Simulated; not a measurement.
# Mg2Na2As2, a composed functional: a self-consistent calculation at fixed positions

Program: an electronic-structure code (development build), plane waves with its own PAW datasets. The cell is disordered. It was generated, and needn't be a real material.

## Input

Lengths are in Å, energies in eV and positions fractional. Keys for the starting density, mixing and convergence are left out.

```yaml
crystal:
  lattice:
    - [4.914765, 0.141835, -0.565511]
    - [-0.849379, 5.844122, -0.349839]
    - [0.744792, -0.199809, 5.481377]
  atoms:
    - { symbol: Mg, position: [0.574521, 0.752055, 0.916877] }
    - { symbol: Mg, position: [0.559283, 0.559097, 0.393726] }
    - { symbol: Na, position: [0.831803, 0.067796, 0.530159] }
    - { symbol: Na, position: [0.184195, 0.207258, 0.040932] }
    - { symbol: As, position: [0.065143, 0.718786, 0.166788] }
    - { symbol: As, position: [0.053976, 0.564503, 0.651086] }
kpoints:
  mp_grid: { grid: [4, 3, 4], shift: [0.0, 0.0, 0.0] }
magnetization:
  spin_polarized: false
scf:
  occupations: { method: fermi_dirac, width: 0.0207 }
  lower_state_search: "off"
hamiltonian:
  pseudopotentials: { kind: paw }
  xc:
    exchange: { pbe: { weight: 1.0, kappa: 0.942, mu: 0.2784 } }
    correlation: pbesol
basis:
  ecutwfc: 420
```

## Result

- Free energy: -16648.2633 eV per cell, -2774.7105 eV per atom (its zero depends on the PAW datasets)
- Energy extrapolated to zero smearing: -16648.2604 eV per cell
- Valence electrons: 68
- k-points at the start of the run: 26
- Spin: not polarised

Electrons near each atom are the smooth valence density's integral over a sphere (radii in Å: Mg 1.40, Na 1.40, As 1.40). The spheres may overlap, only waves up to 11 Å⁻¹ are summed, and the values aren't ionic charges.

| Atom | Electrons |
|---|---|
| Mg 1 | 8.83 |
| Mg 2 | 8.84 |
| Na 3 | 8.28 |
| Na 4 | 8.24 |
| As 5 | 13.94 |
| As 6 | 13.90 |

Long-wave Fourier components of the smooth valence density, as the integral over the cell of the density times exp(-iG·r), in electrons:

| h k l | d, Å | Re | Im |
|---|---|---|---|
| 0 1 0 | 5.845 | -13.5 | 19.3 |
| 0 0 1 | 5.499 | -0.50 | -2.27 |
| 1 0 0 | 4.920 | 15.2 | -2.76 |
| 0 1 -1 | 4.250 | 3.60 | 5.46 |
| 1 -1 0 | 3.978 | 0.76 | 4.97 |
| 0 1 1 | 3.798 | 9.02 | 2.29 |
| 1 0 1 | 3.680 | -5.77 | -11.1 |
| 1 0 -1 | 3.654 | 1.67 | -12.2 |
| 1 1 0 | 3.582 | -3.60 | 6.33 |
| 1 -1 1 | 3.357 | -5.33 | -12.1 |
| 1 -1 -1 | 3.104 | 17.0 | 3.85 |
| 1 1 -1 | 3.092 | -13.3 | 1.92 |
| 0 2 0 | 2.922 | -5.45 | -23.6 |
| 1 1 1 | 2.918 | -10.4 | -18.7 |

This state isn't known to be the ground state.
